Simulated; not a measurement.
# Na2Ge2Au2, a composed functional: a self-consistent calculation at fixed positions

Program: an electronic-structure code (development build), plane waves with its own PAW datasets. The cell is strained, with displaced atoms. It was generated, and needn't be a real material.

## Input

Lengths are in Å, energies in eV and positions fractional. Keys for the starting density, mixing and convergence are left out.

```yaml
crystal:
  lattice:
    - [-2.149707, 3.725004, 3.887725]
    - [4.421704, 0.060364, 0.013791]
    - [2.248511, 3.676224, -3.782827]
  atoms:
    - { symbol: Na, position: [0.618767, 0.612451, 0.383026] }
    - { symbol: Na, position: [0.211311, 0.717137, 0.772095] }
    - { symbol: Ge, position: [0.6517, 0.312102, 0.985968] }
    - { symbol: Ge, position: [0.026779, 0.324565, 0.338577] }
    - { symbol: Au, position: [0.17439, 0.968947, 0.203979] }
    - { symbol: Au, position: [0.775776, 0.949959, 0.813439] }
kpoints:
  mp_grid: { grid: [2, 3, 2], shift: [0, 0, 0] }
magnetization:
  spin_polarized: false
scf:
  occupations: { method: fermi_dirac }
hamiltonian:
  pseudopotentials: { kind: paw }
  xc:
    exchange: pbe
    correlation: pbe
    exx: { coeff: 0.232, omega: 0.11 }
basis:
  ecutwfc: 420
```

## Result

The hybrid ran on the mesh above. Its free energy and density were then corrected to a 4×5×4 mesh, by adding the change that a PBE run showed between the two meshes.

- Free energy: -37870.0897 eV per cell, -6311.6816 eV per atom (its zero depends on the PAW datasets)
- Valence electrons: 84
- k-points at the start of the run: 8
- Spin: not polarised

Electrons near each atom are the smooth valence density's integral over a sphere (radii in Å: Na 1.40, Ge 1.40, Au 1.40). The spheres may overlap, only waves up to 11 Å⁻¹ are summed, and the values aren't ionic charges.

| Atom | Electrons |
|---|---|
| Na 1 | 8.34 |
| Na 2 | 8.30 |
| Ge 3 | 12.92 |
| Ge 4 | 12.95 |
| Au 5 | 17.95 |
| Au 6 | 17.94 |

Long-wave Fourier components of the smooth valence density, as its integral over the cell times exp(-iG·r), in electrons:

| h k l | d, Å | Re | Im |
|---|---|---|---|
| 1 0 0 | 5.405 | 11.1 | 7.21 |
| 0 0 1 | 5.255 | 11.7 | -7.33 |
| 1 0 -1 | 3.841 | 11.6 | 15.4 |
| 0 1 0 | 3.841 | 11.0 | -0.90 |
| 0 1 1 | 3.840 | -1.23 | 0.19 |
| 1 -1 -1 | 3.822 | 7.76 | -5.86 |
| 1 -1 0 | 3.750 | 1.17 | -0.36 |
| 1 0 1 | 3.699 | -21.3 | -1.40 |
| 1 1 0 | 2.743 | 15.0 | -6.65 |
| 1 1 1 | 2.715 | -17.9 | 15.3 |
| 2 0 0 | 2.703 | -15.8 | -26.1 |
| 2 -1 -1 | 2.696 | 15.4 | -8.97 |
| 1 -1 -2 | 2.690 | 15.6 | -12.4 |
| 0 1 -1 | 2.671 | 19.4 | -8.77 |

This state isn't known to be the ground state.
